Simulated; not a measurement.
# Na2Br2, r2SCAN: a self-consistent calculation at fixed positions

Program: an electronic-structure code (development build), plane waves with its own PAW datasets. The cell is strained, with displaced atoms. It was generated, and needn't be a real material.

## Input

Lengths are in Å, energies in eV and positions fractional. Keys for the starting density, mixing and convergence are left out.

```yaml
crystal:
  lattice:
    - [-2.87231, 5.872389, 2.820386]
    - [2.992038, 0.0588, 2.822515]
    - [3.043118, 3.017739, 0.00772]
  atoms:
    - { symbol: Na, position: [0.95742, 0.001746, 0.968017] }
    - { symbol: Na, position: [0.530485, 0.534321, 0.967716] }
    - { symbol: Br, position: [0.25712, 0.754795, 0.479317] }
    - { symbol: Br, position: [0.734706, 0.215819, 0.495291] }
kpoints:
  mp_grid: { grid: [3, 5, 5], shift: [0.0, 0.5, 0.0] }
magnetization:
  spin_polarized: false
scf:
  occupations: { method: fermi_dirac }
  lower_state_search: "off"
hamiltonian:
  pseudopotentials: { kind: paw }
  xc: r2scan
basis:
  ecutwfc: 500
```

## Result

- Free energy: -8569.7606 eV per cell, -2142.4402 eV per atom (its zero depends on the PAW datasets)
- Energy extrapolated to zero smearing: -8569.7606 eV per cell
- Valence electrons: 32
- k-points at the start of the run: 38
- Spin: not polarised

Electrons near each atom are the smooth valence density's integral over a sphere (radii in Å: Na 1.40, Br 1.40). The spheres may overlap, only waves up to 11 Å⁻¹ are summed, and the values aren't ionic charges.

| Atom | Electrons |
|---|---|
| Na 1 | 8.25 |
| Na 2 | 8.35 |
| Br 3 | 6.13 |
| Br 4 | 6.22 |

Long-wave Fourier components of the smooth valence density, as the integral over the cell of the density times exp(-iG·r), in electrons:

| h k l | d, Å | Re | Im |
|---|---|---|---|
| 1 0 0 | 6.660 | -0.99 | 3.59 |
| 0 1 1 | 3.619 | -0.70 | 1.35 |
| 1 0 1 | 3.590 | -0.62 | 3.12 |
| 0 1 0 | 3.421 | 1.05 | 1.49 |
| 1 1 1 | 3.417 | 6.06 | 0.25 |
| 0 0 1 | 3.405 | 6.48 | 2.23 |
| 1 -1 0 | 3.332 | 6.63 | 2.56 |
| 2 0 0 | 3.330 | 5.48 | 0.59 |
| 1 -1 -1 | 2.986 | 18.9 | -1.51 |
| 2 0 1 | 2.961 | 17.0 | 3.99 |
| 1 1 0 | 2.818 | 17.2 | -0.32 |
| 2 -1 0 | 2.674 | -0.77 | 4.33 |
| 1 0 -1 | 2.673 | 1.01 | 2.80 |
| 2 1 1 | 2.673 | -0.17 | 6.85 |

This state isn't known to be the ground state.
